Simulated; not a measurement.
# NaBa2VN6, r2SCAN +U: a self-consistent calculation at fixed positions

Program: an electronic-structure code (development build), plane waves with its own PAW datasets. The cell is a known structure type with other elements put in, at an estimated volume. It was generated, and needn't be a real material.

## Input

Lengths are in Å, energies in eV and positions fractional. Keys for the starting density, mixing and convergence are left out.

```yaml
crystal:
  lattice:
    - [0.0, 4.121897, 4.121897]
    - [4.121897, 0.0, 4.121897]
    - [4.121897, 4.121897, 0.0]
  atoms:
    - { symbol: Na, position: [0.5, 0.5, 0.5] }
    - { symbol: Ba, position: [0.25, 0.25, 0.25] }
    - { symbol: Ba, position: [0.75, 0.75, 0.75] }
    - { symbol: V, position: [0.0, 0.0, 0.0] }
    - { symbol: "N", position: [0.776, 0.224, 0.224] }
    - { symbol: "N", position: [0.224, 0.776, 0.224] }
    - { symbol: "N", position: [0.224, 0.776, 0.776] }
    - { symbol: "N", position: [0.776, 0.224, 0.776] }
    - { symbol: "N", position: [0.224, 0.224, 0.776] }
    - { symbol: "N", position: [0.776, 0.776, 0.224] }
kpoints:
  mp_grid: { grid: [4, 4, 4], shift: [0.0, 0.0, 0.0] }
magnetization:
  spin_polarized: false
scf:
  occupations: { method: fermi_dirac, width: 0.0271 }
  lower_state_search: "off"
hamiltonian:
  pseudopotentials: { kind: paw }
  xc: r2scan
  hubbard: { projectors: atomic, sites: [{ species: V, l: d, u_eff: 6.28 }] }
basis:
  ecutwfc: 500
```

## Result

- Free energy: -18631.7003 eV per cell, -1863.1700 eV per atom (its zero depends on the PAW datasets)
- Energy extrapolated to zero smearing: -18631.6856 eV per cell
- Valence electrons: 72
- k-points at the start of the run: 8
- Spin: not polarised

Electrons near each atom are the smooth valence density's integral over a sphere (radii in Å: Na 1.40, Ba 1.40, V 1.40, N 1.02). The spheres may overlap, only waves up to 11 Å⁻¹ are summed, and the values aren't ionic charges.

| Atom | Electrons |
|---|---|
| Na 1 | 8.80 |
| Ba 2 | 7.40 |
| Ba 3 | 7.40 |
| V 4 | 14.51 |
| N 5 | 4.64 |
| N 6 | 4.64 |
| N 7 | 4.64 |
| N 8 | 4.64 |
| N 9 | 4.64 |
| N 10 | 4.64 |

Eigenvalues of the Hubbard occupation matrices (for one spin):

- V 4 3d: 0.40 0.40 0.40 0.68 0.68

Long-wave Fourier components of the smooth valence density, as its integral over the cell times exp(-iG·r), in electrons:

| h k l | d, Å | Re | Im |
|---|---|---|---|
| 0 0 1 | 4.760 | 6.90 | 0.00 |
| 0 1 0 | 4.760 | 6.90 | 0.00 |
| 1 0 0 | 4.760 | 6.90 | 0.00 |
| 1 1 1 | 4.760 | 6.90 | 0.00 |
| 0 1 1 | 4.122 | 15.2 | 0.00 |
| 1 0 1 | 4.122 | 15.2 | 0.00 |
| 1 1 0 | 4.122 | 15.2 | 0.00 |
| 1 2 1 | 2.915 | 15.2 | 0.00 |
| 2 1 1 | 2.915 | 15.2 | 0.00 |
| 0 1 -1 | 2.915 | 15.2 | 0.00 |
| 1 0 -1 | 2.915 | 15.2 | 0.00 |
| 1 1 2 | 2.915 | 15.2 | 0.00 |
| 1 -1 0 | 2.915 | 15.2 | 0.00 |
| 0 1 2 | 2.486 | 0.11 | 0.00 |

This state isn't known to be the ground state.
